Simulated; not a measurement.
# HfGe4, a composed functional: a self-consistent calculation at fixed positions

Program: an electronic-structure code (development build), plane waves with its own PAW datasets. The cell is a crystal's, with a point defect. It was generated, and needn't be a real material.

## Input

Lengths are in Å, energies in eV and positions fractional. Keys for the starting density, mixing and convergence are left out.

```yaml
crystal:
  lattice:
    - [3.863401, 0.017295, 0.002124]
    - [1.897694, -7.378575, -0.021668]
    - [-0.002104, -0.011452, -3.802755]
  atoms:
    - { symbol: Hf, position: [0.835401, 0.228302, 0.299084] }
    - { symbol: Ge, position: [0.724249, 0.503051, 0.739888] }
    - { symbol: Ge, position: [0.261173, 0.489864, 0.229792] }
    - { symbol: Ge, position: [0.449015, 0.131336, 0.745812] }
    - { symbol: Ge, position: [0.57407, 0.879627, 0.238055] }
kpoints:
  mp_grid: { grid: [5, 3, 5], shift: [0.0, 0.5, 0.5] }
magnetization:
  spin_polarized: false
scf:
  occupations: { method: fermi_dirac }
  lower_state_search: "off"
hamiltonian:
  pseudopotentials: { kind: paw }
  xc: { exchange: { rpbe: 0.65, pbe: 0.35 }, correlation: pbe }
basis:
  ecutwfc: 420
```

## Result

- Free energy: -32923.1947 eV per cell, -6584.6389 eV per atom (its zero depends on the PAW datasets)
- Energy extrapolated to zero smearing: -32923.1435 eV per cell
- Valence electrons: 82
- k-points at the start of the run: 38
- Spin: not polarised

Electrons near each atom are the smooth valence density's integral over a sphere (radii in Å: Hf 1.40, Ge 1.40). The spheres may overlap, only waves up to 11 Å⁻¹ are summed, and the values aren't ionic charges.

| Atom | Electrons |
|---|---|
| Hf 1 | 24.16 |
| Ge 2 | 12.91 |
| Ge 3 | 12.96 |
| Ge 4 | 13.16 |
| Ge 5 | 12.58 |

Long-wave Fourier components of the smooth valence density, as its integral over the cell times exp(-iG·r), in electrons:

| h k l | d, Å | Re | Im |
|---|---|---|---|
| 0 1 0 | 7.387 | -4.40 | -25.0 |
| 0 0 1 | 3.803 | -4.85 | -18.7 |
| 1 0 0 | 3.746 | -12.3 | 18.3 |
| 1 1 0 | 3.729 | 0.08 | -5.37 |
| 0 2 0 | 3.693 | 2.16 | -4.32 |
| 0 1 1 | 3.389 | -4.94 | 3.42 |
| 0 1 -1 | 3.373 | 2.85 | 9.16 |
| 1 -1 0 | 3.053 | -18.1 | 11.1 |
| 1 2 0 | 3.026 | -12.3 | -15.8 |
| 1 0 -1 | 2.672 | -5.04 | 3.51 |
| 1 0 1 | 2.665 | -0.62 | -14.5 |
| 1 1 1 | 2.663 | -0.02 | -8.76 |
| 1 1 -1 | 2.662 | -9.93 | 15.3 |
| 0 2 1 | 2.658 | 20.6 | 15.8 |

This state isn't known to be the ground state.
